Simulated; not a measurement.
# Ta4O10, r2SCAN: a self-consistent calculation at fixed positions

Program: an electronic-structure code (development build), plane waves with its own PAW datasets. The cell is strained, with displaced atoms. It was generated, and needn't be a real material.

## Input

Lengths are in Å, energies in eV and positions fractional. Keys for the starting density, mixing and convergence are left out.

```yaml
crystal:
  lattice:
    - [6.57024433, 2.48172933, 0.04071264]
    - [6.56014051, -2.4551145, 0.00752453]
    - [1.37849812, -0.03379568, -5.46890801]
  atoms:
    - { symbol: Ta, position: [0.38587527, 0.88934671, 0.74011728] }
    - { symbol: Ta, position: [0.11152644, 0.61048099, 0.76071125] }
    - { symbol: Ta, position: [0.61384497, 0.1080936, 0.26560916] }
    - { symbol: Ta, position: [0.89279189, 0.38745373, 0.2374428] }
    - { symbol: O, position: [0.10931753, 0.89414296, 0.74115107] }
    - { symbol: O, position: [0.90653366, 0.09990917, 0.24825098] }
    - { symbol: O, position: [0.44135227, 0.34153357, 0.00440139] }
    - { symbol: O, position: [0.66104568, 0.55443279, 0.48978941] }
    - { symbol: O, position: [0.55961305, 0.65839655, 0.99019591] }
    - { symbol: O, position: [0.34127328, 0.44244297, 0.50759041] }
    - { symbol: O, position: [0.7324475, 0.87237491, 0.64554747] }
    - { symbol: O, position: [0.13868296, 0.26691453, 0.85382983] }
    - { symbol: O, position: [0.27535162, 0.12693561, 0.35701388] }
    - { symbol: O, position: [0.86867687, 0.72551549, 0.1462309] }
kpoints:
  mp_grid: { grid: [4, 4, 4], shift: [0.0, 0.0, 0.5] }
magnetization:
  spin_polarized: false
scf:
  occupations: { method: cold, width: 0.0415 }
  lower_state_search: "off"
hamiltonian:
  pseudopotentials: { kind: paw }
  xc: r2scan
total_charge: 1
basis:
  ecutwfc: 500
```

## Result

- Free energy: -45485.8197 eV per cell, -3248.9871 eV per atom (its zero depends on the PAW datasets)
- Energy extrapolated to zero smearing: -45485.8198 eV per cell
- Valence electrons: 111
- k-points at the start of the run: 32
- Spin: not polarised

Electrons near each atom are the smooth valence density's integral over a sphere (radii in Å: Ta 1.40, O 0.95). The spheres may overlap, only waves up to 11 Å⁻¹ are summed, and the values aren't ionic charges.

| Atom | Electrons |
|---|---|
| Ta 1 | 12.09 |
| Ta 2 | 12.00 |
| Ta 3 | 11.76 |
| Ta 4 | 12.00 |
| O 5 | 5.77 |
| O 6 | 5.73 |
| O 7 | 5.86 |
| O 8 | 5.87 |
| O 9 | 5.92 |
| O 10 | 5.88 |
| O 11 | 5.74 |
| O 12 | 5.74 |
| O 13 | 5.73 |
| O 14 | 5.72 |

Long-wave Fourier components of the smooth valence density, as its integral over the cell times exp(-iG·r), in electrons:

| h k l | d, Å | Re | Im |
|---|---|---|---|
| 1 1 0 | 6.372 | -9.79 | -0.18 |
| 0 0 1 | 5.474 | -0.49 | 0.20 |
| 1 1 1 | 4.757 | -0.90 | -0.15 |
| 1 0 0 | 4.614 | -1.15 | -0.70 |
| 0 1 0 | 4.592 | -1.12 | 0.07 |
| 1 1 -1 | 3.731 | 0.03 | -0.76 |
| 0 1 1 | 3.704 | -26.8 | -0.03 |
| 1 0 1 | 3.666 | 26.6 | -0.51 |
| 1 0 -1 | 3.405 | -20.6 | 0.51 |
| 0 1 -1 | 3.358 | 19.1 | 0.01 |
| 2 1 0 | 3.231 | 1.70 | -0.44 |
| 1 2 0 | 3.208 | 1.97 | 0.09 |
| 2 2 0 | 3.186 | -26.9 | -0.76 |
| 2 2 1 | 3.097 | 0.55 | -0.30 |

This state isn't known to be the ground state.
